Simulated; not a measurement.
# N2Na2Br6, PBEsol: a self-consistent calculation at fixed positions

Program: an electronic-structure code (development build), plane waves with its own PAW datasets. The cell is a known structure type with other elements put in, at an estimated volume. It was generated, and needn't be a real material.

## Input

Lengths are in Å, energies in eV and positions fractional. Keys for the starting density, mixing and convergence are left out.

```yaml
crystal:
  lattice:
    - [0.0, 3.833036, 0.0]
    - [8.372574, -1.916518, 0.0]
    - [3.710549, 0.0, -8.46492]
  atoms:
    - { symbol: "N", position: [0.731, 0.462, 0.579] }
    - { symbol: "N", position: [0.269, 0.538, 0.421] }
    - { symbol: Na, position: [0.196, 0.392, 0.6849] }
    - { symbol: Na, position: [0.804, 0.608, 0.3151] }
    - { symbol: Br, position: [0.33, 0.66, 0.7505] }
    - { symbol: Br, position: [0.67, 0.34, 0.2495] }
    - { symbol: Br, position: [0.6169, 0.2338, 0.9341] }
    - { symbol: Br, position: [0.3831, 0.7662, 0.0659] }
    - { symbol: Br, position: [0.0479, 0.0958, 0.6497] }
    - { symbol: Br, position: [0.9521, 0.9042, 0.3503] }
kpoints:
  mp_grid: { grid: [5, 3, 2], shift: [0.5, 0.0, 0.5] }
magnetization:
  spin_polarized: false
scf:
  occupations: { method: gaussian, width: 0.2881 }
  lower_state_search: "off"
hamiltonian:
  pseudopotentials: { kind: paw }
  xc: pbesol
basis:
  ecutwfc: 420
```

## Result

- Free energy: -20117.4556 eV per cell, -2011.7456 eV per atom (its zero depends on the PAW datasets)
- Energy extrapolated to zero smearing: -20117.0712 eV per cell
- Valence electrons: 70
- k-points at the start of the run: 15
- Spin: not polarised

Electrons near each atom are the smooth valence density's integral over a sphere (radii in Å: N 1.02, Na 1.40, Br 1.40). The spheres may overlap, only waves up to 11 Å⁻¹ are summed, and the values aren't ionic charges.

| Atom | Electrons |
|---|---|
| N 1 | 4.19 |
| N 2 | 4.19 |
| Na 3 | 8.82 |
| Na 4 | 8.82 |
| Br 5 | 5.79 |
| Br 6 | 5.79 |
| Br 7 | 5.79 |
| Br 8 | 5.79 |
| Br 9 | 5.78 |
| Br 10 | 5.78 |

Long-wave Fourier components of the smooth valence density, as its integral over the cell times exp(-iG·r), in electrons:

| h k l | d, Å | Re | Im |
|---|---|---|---|
| 0 0 1 | 8.465 | -11.0 | 0.00 |
| 0 1 0 | 7.668 | -17.4 | 0.00 |
| 0 1 1 | 7.334 | 19.1 | 0.00 |
| 0 1 -1 | 4.804 | -1.91 | 0.00 |
| 0 1 2 | 4.560 | 0.27 | 0.00 |
| 0 0 2 | 4.232 | -11.4 | 0.00 |
| 0 2 1 | 4.180 | -17.0 | 0.00 |
| 0 2 0 | 3.834 | 1.49 | 0.00 |
| 1 0 0 | 3.719 | 1.92 | 0.00 |
| 1 -1 0 | 3.719 | 1.92 | 0.00 |
| 0 2 2 | 3.667 | 6.34 | 0.00 |
| 1 0 1 | 3.534 | 4.87 | 0.00 |
| 1 -1 -1 | 3.534 | 4.87 | 0.00 |
| 1 -1 1 | 3.289 | -23.3 | 0.00 |

This state isn't known to be the ground state.
